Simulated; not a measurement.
# HfLi2F6, r2SCAN: a self-consistent calculation at fixed positions

Program: an electronic-structure code (development build), plane waves with its own PAW datasets. The cell is a known structure type with other elements put in, at an estimated volume, with no exact symmetry. It was generated, and needn't be a real material.

## Input

Lengths are in Å, energies in eV and positions fractional. Keys for the starting density, mixing and convergence are left out.

```yaml
crystal:
  lattice:
    - [2.52550855, 4.24903788, 0.01970348]
    - [-2.48015111, 4.22285024, 0.06006612]
    - [-0.03768537, 0.04300136, 4.43734117]
  atoms:
    - { symbol: Hf, position: [0.986927, 0.01417, 0.014461] }
    - { symbol: Li, position: [0.340252, 0.328028, 0.507376] }
    - { symbol: Li, position: [0.670142, 0.668184, 0.497841] }
    - { symbol: F, position: [0.022471, 0.314344, 0.240384] }
    - { symbol: F, position: [0.667302, 0.001441, 0.238969] }
    - { symbol: F, position: [0.343916, 0.667517, 0.253011] }
    - { symbol: F, position: [0.681192, 0.332868, 0.719002] }
    - { symbol: F, position: [0.304728, 0.99447, 0.734108] }
    - { symbol: F, position: [0.013688, 0.684524, 0.736049] }
kpoints:
  mp_grid: { grid: [4, 4, 4], shift: [0.5, 0.5, 0.5] }
magnetization:
  spin_polarized: false
scf:
  occupations: { method: gaussian, width: 0.0228 }
  lower_state_search: "off"
hamiltonian:
  pseudopotentials: { kind: paw }
  xc: r2scan
basis:
  ecutwfc: 500
```

## Result

- Free energy: -21017.3309 eV per cell, -2335.2590 eV per atom (its zero depends on the PAW datasets)
- Energy extrapolated to zero smearing: -21017.3309 eV per cell
- Valence electrons: 74
- k-points at the start of the run: 32
- Spin: not polarised

Electrons near each atom are the smooth valence density's integral over a sphere (radii in Å: Hf 1.40, Li 1.40, F 0.96). The spheres may overlap, only waves up to 11 Å⁻¹ are summed, and the values aren't ionic charges.

| Atom | Electrons |
|---|---|
| Hf 1 | 24.83 |
| Li 2 | 3.63 |
| Li 3 | 3.69 |
| F 4 | 6.85 |
| F 5 | 6.85 |
| F 6 | 6.79 |
| F 7 | 6.81 |
| F 8 | 6.82 |
| F 9 | 6.80 |

Long-wave Fourier components of the smooth valence density, as its integral over the cell times exp(-iG·r), in electrons:

| h k l | d, Å | Re | Im |
|---|---|---|---|
| 0 0 1 | 4.436 | 14.6 | -1.88 |
| 1 0 0 | 4.330 | 19.4 | 0.30 |
| 0 1 0 | 4.289 | 19.7 | -1.65 |
| 1 1 0 | 4.235 | 20.6 | -1.03 |
| 0 1 1 | 3.121 | 19.0 | -3.12 |
| 1 0 -1 | 3.106 | 19.4 | 1.21 |
| 1 1 1 | 3.093 | 18.3 | 0.46 |
| 1 0 1 | 3.091 | 20.1 | 1.46 |
| 0 1 -1 | 3.047 | 20.5 | 0.15 |
| 1 1 -1 | 3.034 | 17.9 | -0.34 |
| 1 -1 0 | 2.502 | 5.42 | 2.96 |
| 2 1 0 | 2.471 | 3.08 | 1.45 |
| 1 2 0 | 2.448 | 3.31 | -0.81 |
| 0 0 2 | 2.218 | -9.58 | -6.94 |

This state isn't known to be the ground state.
